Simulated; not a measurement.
# In6Tl8, a composed functional: a self-consistent calculation at fixed positions

Program: an electronic-structure code (development build), plane waves with its own PAW datasets. The cell is a known structure type with other elements put in, at an estimated volume. It was generated, and needn't be a real material.

## Input

Lengths are in Å, energies in eV and positions fractional. Keys for the starting density, mixing and convergence are left out.

```yaml
crystal:
  lattice:
    - [0.0, 5.793461, 5.793461]
    - [5.793461, 0.0, 5.793461]
    - [5.793461, 5.793461, 0.0]
  atoms:
    - { symbol: In, position: [0.0, 0.0, 0.0] }
    - { symbol: In, position: [0.25, 0.25, 0.25] }
    - { symbol: In, position: [0.625, 0.625, 0.625] }
    - { symbol: In, position: [0.125, 0.625, 0.625] }
    - { symbol: In, position: [0.625, 0.625, 0.125] }
    - { symbol: In, position: [0.625, 0.125, 0.625] }
    - { symbol: Tl, position: [0.386, 0.386, 0.386] }
    - { symbol: Tl, position: [0.408, 0.864, 0.864] }
    - { symbol: Tl, position: [0.386, 0.386, 0.842] }
    - { symbol: Tl, position: [0.864, 0.408, 0.864] }
    - { symbol: Tl, position: [0.842, 0.386, 0.386] }
    - { symbol: Tl, position: [0.864, 0.864, 0.864] }
    - { symbol: Tl, position: [0.386, 0.842, 0.386] }
    - { symbol: Tl, position: [0.864, 0.864, 0.408] }
kpoints:
  mp_grid: { grid: [3, 3, 3], shift: [0.0, 0.0, 0.0] }
magnetization:
  spin_polarized: false
scf:
  occupations: { method: cold, width: 0.0262 }
  lower_state_search: "off"
hamiltonian:
  pseudopotentials: { kind: paw }
  xc: { exchange: { rpbe: 0.12, rpw86: 0.88 }, correlation: vwn5 }
basis:
  ecutwfc: 420
```

## Result

- Free energy: -127099.4432 eV per cell, -9078.5317 eV per atom (its zero depends on the PAW datasets)
- Energy extrapolated to zero smearing: -127099.4431 eV per cell
- Valence electrons: 182
- k-points at the start of the run: 4
- Spin: not polarised

Electrons near each atom are the smooth valence density's integral over a sphere (radii in Å: In 1.40, Tl 1.40). The spheres may overlap, only waves up to 11 Å⁻¹ are summed, and the values aren't ionic charges.

| Atom | Electrons |
|---|---|
| In 1 | 11.63 |
| In 2 | 11.63 |
| In 3 | 11.77 |
| In 4 | 11.77 |
| In 5 | 11.77 |
| In 6 | 11.77 |
| Tl 7 | 11.50 |
| Tl 8 | 11.50 |
| Tl 9 | 11.50 |
| Tl 10 | 11.50 |
| Tl 11 | 11.50 |
| Tl 12 | 11.50 |
| Tl 13 | 11.50 |
| Tl 14 | 11.50 |

Long-wave Fourier components of the smooth valence density, as its integral over the cell times exp(-iG·r), in electrons:

| h k l | d, Å | Re | Im |
|---|---|---|---|
| 0 0 1 | 6.690 | -11.3 | 11.3 |
| 0 1 0 | 6.690 | -11.3 | 11.3 |
| 1 0 0 | 6.690 | -11.3 | 11.3 |
| 1 1 1 | 6.690 | -11.3 | -11.3 |
| 0 1 -1 | 4.097 | 20.3 | 0.00 |
| 1 0 -1 | 4.097 | 20.3 | 0.00 |
| 1 1 2 | 4.097 | 20.3 | 0.00 |
| 1 2 1 | 4.097 | 20.3 | 0.00 |
| 1 -1 0 | 4.097 | 20.3 | 0.00 |
| 2 1 1 | 4.097 | 20.3 | 0.00 |
| 0 1 2 | 3.494 | 19.1 | 19.1 |
| 0 2 1 | 3.494 | 19.1 | 19.1 |
| 1 0 2 | 3.494 | 19.1 | 19.1 |
| 1 1 -1 | 3.494 | 19.1 | -19.1 |

This state isn't known to be the ground state.
